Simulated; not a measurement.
# SmNi2Ge2, LDA: a self-consistent calculation at fixed positions

Program: an electronic-structure code (development build), plane waves with its own PAW datasets. The cell is a known structure type with other elements put in, at an estimated volume. It was generated, and needn't be a real material.

## Input

Lengths are in Å, energies in eV and positions fractional. Keys for the starting density, mixing and convergence are left out.

```yaml
crystal:
  lattice:
    - [0.0, 4.2124935, 0.0]
    - [4.2124935, 0.0, 0.0]
    - [2.10624675, 2.10624675, -4.9465494]
  atoms:
    - { symbol: Sm, position: [0.0, 0.0, 0.0], spin: 5, spin_axis: [0.28705, 0.68053, -0.67415] }
    - { symbol: Ni, position: [0.75, 0.25, 0.5], spin: 2, spin_axis: [-0.3877, 0.14373, 0.91051] }
    - { symbol: Ni, position: [0.25, 0.75, 0.5], spin: 2, spin_axis: [0.28705, 0.68053, -0.67415] }
    - { symbol: Ge, position: [0.366, 0.366, 0.268] }
    - { symbol: Ge, position: [0.634, 0.634, 0.732] }
kpoints:
  mp_grid: { grid: [5, 5, 4], shift: [0.0, 0.0, 0.0] }
magnetization:
  noncollinear: true
  spin_orbit: false
scf:
  occupations: { method: fermi_dirac, width: 0.0533 }
hamiltonian:
  pseudopotentials: { kind: paw }
  xc: lda
basis:
  ecutwfc: 420
```

## Result

- Free energy: -28029.6650 eV per cell, -5605.9330 eV per atom (its zero depends on the PAW datasets)
- Energy extrapolated to zero smearing: -28029.5936 eV per cell
- Valence electrons: 80
- k-points at the start of the run: 33
- Spin: spinor wavefunctions
- Total spin moment of the cell: about (1.6, 4.0, -3.7) μB

Electrons near each atom are the smooth valence density's integral over a sphere (radii in Å: Sm 1.40, Ni 1.38, Ge 1.40). The spheres may overlap, only waves up to 11 Å⁻¹ are summed, and the values aren't ionic charges. The spin moments are the program's own, under a smooth weight round each atom that overlaps its neighbours', so an atom can show some of a neighbour's spin and they needn't add up to the total.

| Atom | Electrons | Spin moment (x, y, z), μB |
|---|---|---|
| Sm 1 | 13.66 | 1.45, 3.69, -3.41 |
| Ni 2 | 17.82 | 0.00, 0.00, 0.00 |
| Ni 3 | 17.82 | 0.00, 0.00, 0.00 |
| Ge 4 | 13.27 | 0.00, 0.00, 0.00 |
| Ge 5 | 13.27 | 0.00, 0.00, 0.00 |

Long-wave Fourier components of the smooth valence density, as its integral over the cell times exp(-iG·r), in electrons:

| h k l | d, Å | Re | Im |
|---|---|---|---|
| 0 0 1 | 4.947 | -22.6 | 0.00 |
| 0 1 0 | 3.876 | -3.90 | 0.00 |
| 0 1 1 | 3.876 | -3.90 | 0.00 |
| 1 0 0 | 3.876 | -3.90 | 0.00 |
| 1 0 1 | 3.876 | -3.90 | 0.00 |
| 1 1 1 | 2.979 | 0.72 | 0.00 |
| 1 -1 0 | 2.979 | 0.72 | 0.00 |
| 0 1 2 | 2.597 | 21.9 | 0.00 |
| 0 1 -1 | 2.597 | 21.9 | 0.00 |
| 1 0 2 | 2.597 | 21.9 | 0.00 |
| 1 0 -1 | 2.597 | 21.9 | 0.00 |
| 1 1 0 | 2.552 | 30.3 | 0.00 |
| 1 1 2 | 2.552 | 30.3 | 0.00 |
| 1 -1 1 | 2.552 | 30.3 | 0.00 |

This state isn't known to be the ground state. An open f shell has many self-consistent states, and a run often ends in a higher one.
